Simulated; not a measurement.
# In4N4, a composed functional: a self-consistent calculation at fixed positions

Program: an electronic-structure code (development build), plane waves with its own PAW datasets. The cell is strained, with displaced atoms. It was generated, and needn't be a real material.

## Input

Lengths are in Å, energies in eV and positions fractional. Keys for the starting density, mixing and convergence are left out.

```yaml
crystal:
  lattice:
    - [5.14968, 2.97531, 0.012762]
    - [-1.71281, 2.968814, -0.005449]
    - [0.014672, -0.001668, 5.525722]
  atoms:
    - { symbol: In, position: [0.161733, 0.507322, 0.993273] }
    - { symbol: In, position: [0.666422, 0.999303, 0.990195] }
    - { symbol: In, position: [0.340561, 0.007164, 0.508281] }
    - { symbol: In, position: [0.825133, 0.521403, 0.508154] }
    - { symbol: "N", position: [0.174494, 0.505844, 0.391915] }
    - { symbol: "N", position: [0.66176, 0.991199, 0.373882] }
    - { symbol: "N", position: [0.322136, 0.004367, 0.882526] }
    - { symbol: "N", position: [0.842418, 0.500019, 0.887717] }
kpoints:
  mp_grid: { grid: [3, 5, 3], shift: [0.5, 0.5, 0.5] }
magnetization:
  spin_polarized: false
scf:
  occupations: { method: fermi_dirac }
  lower_state_search: "off"
hamiltonian:
  pseudopotentials: { kind: paw }
  xc:
    exchange: { pbe: { weight: 1.0, kappa: 0.871, mu: 0.1194 } }
    correlation: pbe
basis:
  ecutwfc: 420
```

## Result

- Free energy: -23559.6442 eV per cell, -2944.9555 eV per atom (its zero depends on the PAW datasets)
- Energy extrapolated to zero smearing: -23559.6441 eV per cell
- Valence electrons: 72
- k-points at the start of the run: 23
- Spin: not polarised

Electrons near each atom are the smooth valence density's integral over a sphere (radii in Å: In 1.40, N 1.02). The spheres may overlap, only waves up to 11 Å⁻¹ are summed, and the values aren't ionic charges.

| Atom | Electrons |
|---|---|
| In 1 | 12.05 |
| In 2 | 11.92 |
| In 3 | 12.06 |
| In 4 | 11.91 |
| N 5 | 4.88 |
| N 6 | 4.95 |
| N 7 | 4.97 |
| N 8 | 5.00 |

Long-wave Fourier components of the smooth valence density, as the integral over the cell of the density times exp(-iG·r), in electrons:

| h k l | d, Å | Re | Im |
|---|---|---|---|
| 1 0 0 | 5.947 | -0.45 | 0.17 |
| 0 0 1 | 5.526 | 0.05 | 2.09 |
| 1 0 1 | 4.057 | 1.73 | 0.47 |
| 1 0 -1 | 4.040 | 1.17 | -0.53 |
| 0 1 0 | 3.428 | 0.07 | 1.41 |
| 2 0 0 | 2.974 | -21.7 | -0.33 |
| 1 1 0 | 2.970 | -23.0 | 0.71 |
| 1 -1 0 | 2.969 | -20.9 | -0.88 |
| 0 1 -1 | 2.917 | -0.12 | -0.53 |
| 0 1 1 | 2.909 | 0.34 | -0.62 |
| 0 0 2 | 2.763 | 29.3 | 12.9 |
| 2 0 1 | 2.623 | -6.54 | -16.0 |
| 1 -1 1 | 2.621 | 5.61 | 14.7 |
| 1 1 -1 | 2.617 | -6.05 | 15.3 |

This state isn't known to be the ground state.
